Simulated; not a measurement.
# Sn2F6, a composed functional: a self-consistent calculation at fixed positions

Program: an electronic-structure code (development build), plane waves with its own PAW datasets. The cell is a known structure type with other elements put in, then strained and with its atoms displaced. It was generated, and needn't be a real material.

## Input

Lengths are in Å, energies in eV and positions fractional. Keys for the starting density, mixing and convergence are left out.

```yaml
crystal:
  lattice:
    - [2.37367, 3.585237, 0.107735]
    - [2.376555, -3.587151, -0.057382]
    - [-0.07385, -0.16069, -7.2406]
  atoms:
    - { symbol: Sn, position: [0.196351, 0.778789, 0.730781] }
    - { symbol: Sn, position: [0.793278, 0.214828, 0.254091] }
    - { symbol: F, position: [0.614312, 0.679339, 0.760708] }
    - { symbol: F, position: [0.706202, 0.652939, 0.255419] }
    - { symbol: F, position: [0.068073, 0.47882, 0.904519] }
    - { symbol: F, position: [0.048462, 0.435986, 0.573801] }
    - { symbol: F, position: [0.480943, 0.074625, 0.06534] }
    - { symbol: F, position: [0.441021, 0.047192, 0.417229] }
kpoints:
  mp_grid: { grid: [3, 3, 2], shift: [0, 0, 0] }
magnetization:
  spin_polarized: false
scf:
  occupations: { method: fermi_dirac }
hamiltonian:
  pseudopotentials: { kind: paw }
  xc:
    exchange: pbe
    correlation: pbe
    exx: { coeff: 0.24, omega: 0.254 }
basis:
  ecutwfc: 420
```

## Result

The hybrid ran on the mesh above. Its free energy and density were then corrected to a 5×5×3 mesh, by adding the change that a PBE run showed between the two meshes.

- Free energy: -16902.5200 eV per cell, -2112.8150 eV per atom (its zero depends on the PAW datasets)
- Valence electrons: 70
- k-points at the start of the run: 10
- Spin: not polarised

Electrons near each atom are the smooth valence density's integral over a sphere (radii in Å: Sn 1.40, F 0.96). The spheres may overlap, only waves up to 11 Å⁻¹ are summed, and the values aren't ionic charges.

| Atom | Electrons |
|---|---|
| Sn 1 | 13.24 |
| Sn 2 | 12.73 |
| F 3 | 6.74 |
| F 4 | 6.73 |
| F 5 | 6.89 |
| F 6 | 6.85 |
| F 7 | 6.82 |
| F 8 | 6.80 |

Long-wave Fourier components of the smooth valence density, as its integral over the cell times exp(-iG·r), in electrons:

| h k l | d, Å | Re | Im |
|---|---|---|---|
| 0 0 1 | 7.234 | -1.66 | 0.68 |
| 0 1 0 | 3.962 | -2.74 | 2.83 |
| 1 0 0 | 3.956 | -0.94 | 2.75 |
| 0 0 2 | 3.617 | -17.1 | 1.07 |
| 1 -1 0 | 3.583 | -24.0 | 0.27 |
| 1 0 -1 | 3.535 | -21.6 | -6.64 |
| 0 1 1 | 3.486 | -18.7 | -10.3 |
| 0 1 -1 | 3.464 | 17.9 | 9.92 |
| 1 0 1 | 3.411 | 17.5 | 9.82 |
| 1 -1 -1 | 3.270 | 2.97 | 0.53 |
| 1 -1 1 | 3.155 | -1.66 | -0.56 |
| 1 0 -2 | 2.728 | 0.41 | -10.8 |
| 0 1 2 | 2.681 | 2.88 | -13.3 |
| 0 1 -2 | 2.661 | 3.25 | -11.5 |

This state isn't known to be the ground state.
